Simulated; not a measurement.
# O4Cl2Cd2Bi, LDA: a self-consistent calculation at fixed positions

Program: an electronic-structure code (development build), plane waves with its own PAW datasets. The cell is a crystal's, with a point defect. It was generated, and needn't be a real material.

## Input

Lengths are in Å, energies in eV and positions fractional. Keys for the starting density, mixing and convergence are left out.

```yaml
crystal:
  lattice:
    - [7.762118, -0.047101, 0.097878]
    - [-0.025697, 4.196884, -0.007224]
    - [-1.162297, -0.002842, 5.919682]
  atoms:
    - { symbol: O, position: [0.873718, 0.259646, 0.498326] }
    - { symbol: O, position: [0.131211, 0.767096, 0.497431] }
    - { symbol: O, position: [0.407169, 0.243541, 0.559218] }
    - { symbol: O, position: [0.588162, 0.757559, 0.42774] }
    - { symbol: Cl, position: [0.809033, 0.750817, 0.029267] }
    - { symbol: Cl, position: [0.188211, 0.248397, 0.963582] }
    - { symbol: Cd, position: [0.900802, 0.73259, 0.643323] }
    - { symbol: Cd, position: [0.082946, 0.24827, 0.340958] }
    - { symbol: Bi, position: [0.611994, 0.259439, 0.299601] }
kpoints:
  mp_grid: { grid: [3, 4, 3], shift: [0.0, 0.0, 0.0] }
magnetization:
  spin_polarized: false
scf:
  occupations: { method: fermi_dirac, width: 0.0133 }
  lower_state_search: "off"
hamiltonian:
  pseudopotentials: { kind: paw }
  xc: lda
basis:
  ecutwfc: 420
```

## Result

- Free energy: -32622.9701 eV per cell, -3624.7745 eV per atom (its zero depends on the PAW datasets)
- Energy extrapolated to zero smearing: -32622.9652 eV per cell
- Valence electrons: 93
- k-points at the start of the run: 19
- Spin: not polarised

Electrons near each atom are the smooth valence density's integral over a sphere (radii in Å: O 0.95, Cl 1.28, Cd 1.40, Bi 1.40). The spheres may overlap, only waves up to 11 Å⁻¹ are summed, and the values aren't ionic charges.

| Atom | Electrons |
|---|---|
| O 1 | 5.63 |
| O 2 | 5.38 |
| O 3 | 5.20 |
| O 4 | 5.43 |
| Cl 5 | 6.13 |
| Cl 6 | 6.05 |
| Cd 7 | 18.73 |
| Cd 8 | 18.75 |
| Bi 9 | 12.65 |

Long-wave Fourier components of the smooth valence density, as its integral over the cell times exp(-iG·r), in electrons:

| h k l | d, Å | Re | Im |
|---|---|---|---|
| 1 0 0 | 7.635 | 23.9 | 9.75 |
| 0 0 1 | 5.934 | -34.2 | -12.8 |
| 1 0 -1 | 5.157 | -5.56 | -10.5 |
| 1 0 1 | 4.323 | -12.3 | 3.15 |
| 0 1 0 | 4.197 | -1.40 | -10.1 |
| 2 0 0 | 3.817 | 11.2 | -8.11 |
| 1 -1 0 | 3.697 | 15.6 | -7.84 |
| 1 1 0 | 3.658 | -17.4 | 3.79 |
| 2 0 -1 | 3.511 | 15.8 | 4.83 |
| 0 1 -1 | 3.432 | 27.0 | 2.63 |
| 0 1 1 | 3.421 | -25.9 | 0.83 |
| 1 -1 -1 | 3.264 | -13.2 | -0.81 |
| 1 1 -1 | 3.246 | 13.9 | 6.11 |
| 1 -1 1 | 3.026 | 17.7 | 7.34 |

This state isn't known to be the ground state.
